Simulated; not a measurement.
# Se6Sc2Bi6, PBE: a self-consistent calculation at fixed positions

Program: an electronic-structure code (development build), plane waves with its own PAW datasets. The cell is a known structure type with other elements put in, then strained and with its atoms displaced. It was generated, and needn't be a real material.

## Input

Lengths are in Å, energies in eV and positions fractional. Keys for the starting density, mixing and convergence are left out.

```yaml
crystal:
  lattice:
    - [4.373943, -0.022065, 0.010976]
    - [-2.20608, 3.821808, -0.016907]
    - [0.054886, -0.06593, 21.682775]
  atoms:
    - { symbol: Se, position: [0.317151, 0.646748, 0.249333] }
    - { symbol: Se, position: [0.642752, 0.308897, 0.749824] }
    - { symbol: Se, position: [0.328224, 0.657339, 0.590183] }
    - { symbol: Se, position: [0.65093, 0.33255, 0.086773] }
    - { symbol: Se, position: [0.326233, 0.668664, 0.911715] }
    - { symbol: Se, position: [0.651692, 0.325312, 0.415106] }
    - { symbol: Sc, position: [0.987714, 0.991988, 0.99987] }
    - { symbol: Sc, position: [0.993756, 0.986519, 0.501533] }
    - { symbol: Bi, position: [0.331976, 0.665067, 0.129511] }
    - { symbol: Bi, position: [0.666, 0.335643, 0.627949] }
    - { symbol: Bi, position: [0.327976, 0.649107, 0.368824] }
    - { symbol: Bi, position: [0.666798, 0.335125, 0.870079] }
    - { symbol: Bi, position: [0.338565, 0.670976, 0.750325] }
    - { symbol: Bi, position: [0.665258, 0.324542, 0.249814] }
kpoints:
  mp_grid: { grid: [5, 5, 1], shift: [0.0, 0.0, 0.0] }
magnetization:
  spin_polarized: false
scf:
  occupations: { method: fermi_dirac }
  lower_state_search: "off"
hamiltonian:
  pseudopotentials: { kind: paw }
  xc: pbe
basis:
  ecutwfc: 420
```

## Result

- Free energy: -111456.7523 eV per cell, -7961.1966 eV per atom (its zero depends on the PAW datasets)
- Energy extrapolated to zero smearing: -111456.5689 eV per cell
- Valence electrons: 208
- k-points at the start of the run: 13
- Spin: not polarised

Electrons near each atom are the smooth valence density's integral over a sphere (radii in Å: Se 1.40, Sc 1.40, Bi 1.40). The spheres may overlap, only waves up to 11 Å⁻¹ are summed, and the values aren't ionic charges.

| Atom | Electrons |
|---|---|
| Se 1 | 15.56 |
| Se 2 | 15.55 |
| Se 3 | 15.16 |
| Se 4 | 15.13 |
| Se 5 | 15.13 |
| Se 6 | 15.11 |
| Sc 7 | 9.29 |
| Sc 8 | 9.29 |
| Bi 9 | 12.95 |
| Bi 10 | 12.97 |
| Bi 11 | 12.92 |
| Bi 12 | 12.95 |
| Bi 13 | 13.12 |
| Bi 14 | 13.11 |

Long-wave Fourier components of the smooth valence density, as its integral over the cell times exp(-iG·r), in electrons:

| h k l | d, Å | Re | Im |
|---|---|---|---|
| 0 0 1 | 21.682 | 0.08 | 0.51 |
| 0 0 2 | 10.841 | -13.6 | -0.69 |
| 0 0 3 | 7.227 | -0.31 | 0.67 |
| 0 0 4 | 5.421 | -10.8 | -0.37 |
| 0 0 5 | 4.337 | 0.37 | -1.58 |
| 0 1 0 | 3.811 | -51.7 | -1.94 |
| 1 -1 0 | 3.810 | -49.7 | -0.52 |
| 1 0 0 | 3.777 | -53.1 | -2.57 |
| 1 -1 1 | 3.757 | 6.14 | -1.20 |
| 0 1 -1 | 3.757 | -4.76 | -1.57 |
| 0 1 1 | 3.749 | 6.29 | 3.71 |
| 1 -1 -1 | 3.748 | -7.71 | 1.21 |
| 1 0 1 | 3.722 | -6.83 | -1.82 |
| 1 0 -1 | 3.720 | 6.69 | 1.69 |

This state isn't known to be the ground state.
